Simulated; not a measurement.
# Y3C6, r2SCAN: a self-consistent calculation at fixed positions

Program: an electronic-structure code (development build), plane waves with its own PAW datasets. The cell is a slab in vacuum. It was generated, and needn't be a real material.

## Input

Lengths are in Å, energies in eV and positions fractional. Keys for the starting density, mixing and convergence are left out.

```yaml
crystal:
  lattice:
    - [3.71802, 0.0, 0.0]
    - [0.066928, -3.656242, 0.0]
    - [0.0, 0.0, 17.532811]
  atoms:
    - { symbol: "Y", position: [0.262134, 0.241389, 0.082207] }
    - { symbol: "Y", position: [0.733291, 0.751598, 0.266668] }
    - { symbol: "Y", position: [0.209792, 0.24867, 0.445436] }
    - { symbol: C, position: [0.782284, 0.770045, 0.132704] }
    - { symbol: C, position: [0.271231, 0.19591, 0.313411] }
    - { symbol: C, position: [0.703704, 0.740426, 0.493176] }
    - { symbol: C, position: [0.71478, 0.825671, 0.038411] }
    - { symbol: C, position: [0.202523, 0.266551, 0.23605] }
    - { symbol: C, position: [0.765646, 0.702209, 0.415013] }
kpoints:
  mp_grid: { grid: [5, 5, 1], shift: [0.5, 0.5, 0.0] }
magnetization:
  spin_polarized: false
scf:
  occupations: { method: fermi_dirac }
  lower_state_search: "off"
hamiltonian:
  pseudopotentials: { kind: paw }
  xc: r2scan
basis:
  ecutwfc: 500
```

## Result

- Free energy: -13086.8390 eV per cell, -1454.0932 eV per atom (its zero depends on the PAW datasets)
- Energy extrapolated to zero smearing: -13086.7800 eV per cell
- Valence electrons: 57
- k-points at the start of the run: 13
- Spin: not polarised

Electrons near each atom are the smooth valence density's integral over a sphere (radii in Å: Y 1.40, C 1.06). The spheres may overlap, only waves up to 11 Å⁻¹ are summed, and the values aren't ionic charges.

| Atom | Electrons |
|---|---|
| Y 1 | 8.77 |
| Y 2 | 8.90 |
| Y 3 | 8.88 |
| C 4 | 3.62 |
| C 5 | 4.05 |
| C 6 | 3.91 |
| C 7 | 3.54 |
| C 8 | 3.99 |
| C 9 | 4.05 |

Long-wave Fourier components of the smooth valence density, as its integral over the cell times exp(-iG·r), in electrons:

| h k l | d, Å | Re | Im |
|---|---|---|---|
| 0 0 1 | 17.533 | -3.91 | -33.1 |
| 0 0 2 | 8.766 | 5.15 | -0.03 |
| 0 0 3 | 5.844 | -2.76 | -11.4 |
| 0 0 4 | 4.383 | 7.37 | -2.99 |
| 1 0 0 | 3.717 | 0.27 | -0.41 |
| 0 1 0 | 3.656 | 1.82 | -0.76 |
| 1 0 1 | 3.637 | -1.22 | -0.63 |
| 1 0 -1 | 3.637 | -1.30 | 0.43 |
| 0 1 1 | 3.579 | 2.19 | -1.17 |
| 0 1 -1 | 3.579 | 2.33 | 0.72 |
| 0 0 5 | 3.507 | -9.04 | -17.6 |
| 1 0 2 | 3.422 | -0.22 | -2.20 |
| 1 0 -2 | 3.422 | -0.34 | -3.74 |
| 0 1 2 | 3.374 | 0.45 | -4.40 |

This state isn't known to be the ground state.
